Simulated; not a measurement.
# P2Eu2Pt2, PBE: a self-consistent calculation at fixed positions

Program: an electronic-structure code (development build), plane waves with its own PAW datasets. The cell is a known structure type with other elements put in, then strained and with its atoms displaced. It was generated, and needn't be a real material.

## Input

Lengths are in Å, energies in eV and positions fractional. Keys for the starting density, mixing and convergence are left out.

```yaml
crystal:
  lattice:
    - [4.173109, 0.032017, -0.039725]
    - [-2.058827, 3.58573, 0.009567]
    - [-0.076061, -0.022763, 7.990021]
  atoms:
    - { symbol: P, position: [0.302735, 0.651532, 0.247964] }
    - { symbol: P, position: [0.646624, 0.311231, 0.754256] }
    - { symbol: Eu, position: [0.979721, 0.999759, 0.989629] }
    - { symbol: Eu, position: [0.992233, 0.001659, 0.494688] }
    - { symbol: Pt, position: [0.340332, 0.675111, 0.75298] }
    - { symbol: Pt, position: [0.663185, 0.338778, 0.24604] }
kpoints:
  mp_grid: { grid: [5, 5, 3], shift: [0.5, 0.5, 0.0] }
magnetization:
  spin_polarized: false
scf:
  occupations: { method: fermi_dirac }
  lower_state_search: "off"
hamiltonian:
  pseudopotentials: { kind: paw }
  xc: pbe
basis:
  ecutwfc: 420
```

## Result

- Free energy: -44084.8533 eV per cell, -7347.4756 eV per atom (its zero depends on the PAW datasets)
- Energy extrapolated to zero smearing: -44084.0214 eV per cell
- Valence electrons: 80
- k-points at the start of the run: 38
- Spin: not polarised

Electrons near each atom are the smooth valence density's integral over a sphere (radii in Å: P 1.39, Eu 1.40, Pt 1.40). The spheres may overlap, only waves up to 11 Å⁻¹ are summed, and the values aren't ionic charges.

| Atom | Electrons |
|---|---|
| P 1 | 4.87 |
| P 2 | 4.91 |
| Eu 3 | 14.77 |
| Eu 4 | 14.74 |
| Pt 5 | 17.24 |
| Pt 6 | 17.20 |

Long-wave Fourier components of the smooth valence density, as the integral over the cell of the density times exp(-iG·r), in electrons:

| h k l | d, Å | Re | Im |
|---|---|---|---|
| 0 0 1 | 7.989 | 0.88 | 0.49 |
| 0 0 2 | 3.994 | -8.71 | 2.29 |
| 1 0 0 | 3.634 | 6.55 | 1.76 |
| 0 1 0 | 3.601 | 7.50 | 0.16 |
| 1 -1 0 | 3.587 | 7.32 | 1.55 |
| 1 0 -1 | 3.333 | -16.7 | 1.44 |
| 0 1 -1 | 3.290 | 16.4 | -1.65 |
| 1 -1 -1 | 3.289 | 16.8 | 0.79 |
| 1 0 1 | 3.284 | 15.8 | 0.39 |
| 0 1 1 | 3.276 | -17.0 | 1.72 |
| 1 -1 1 | 3.256 | -17.4 | 0.39 |
| 1 0 -2 | 2.714 | 28.4 | -0.14 |
| 1 -1 -2 | 2.687 | 28.6 | 0.24 |
| 0 1 -2 | 2.682 | 28.5 | -2.14 |

This state isn't known to be the ground state. Spin polarisation was switched off, and a magnetic state may lie much lower.
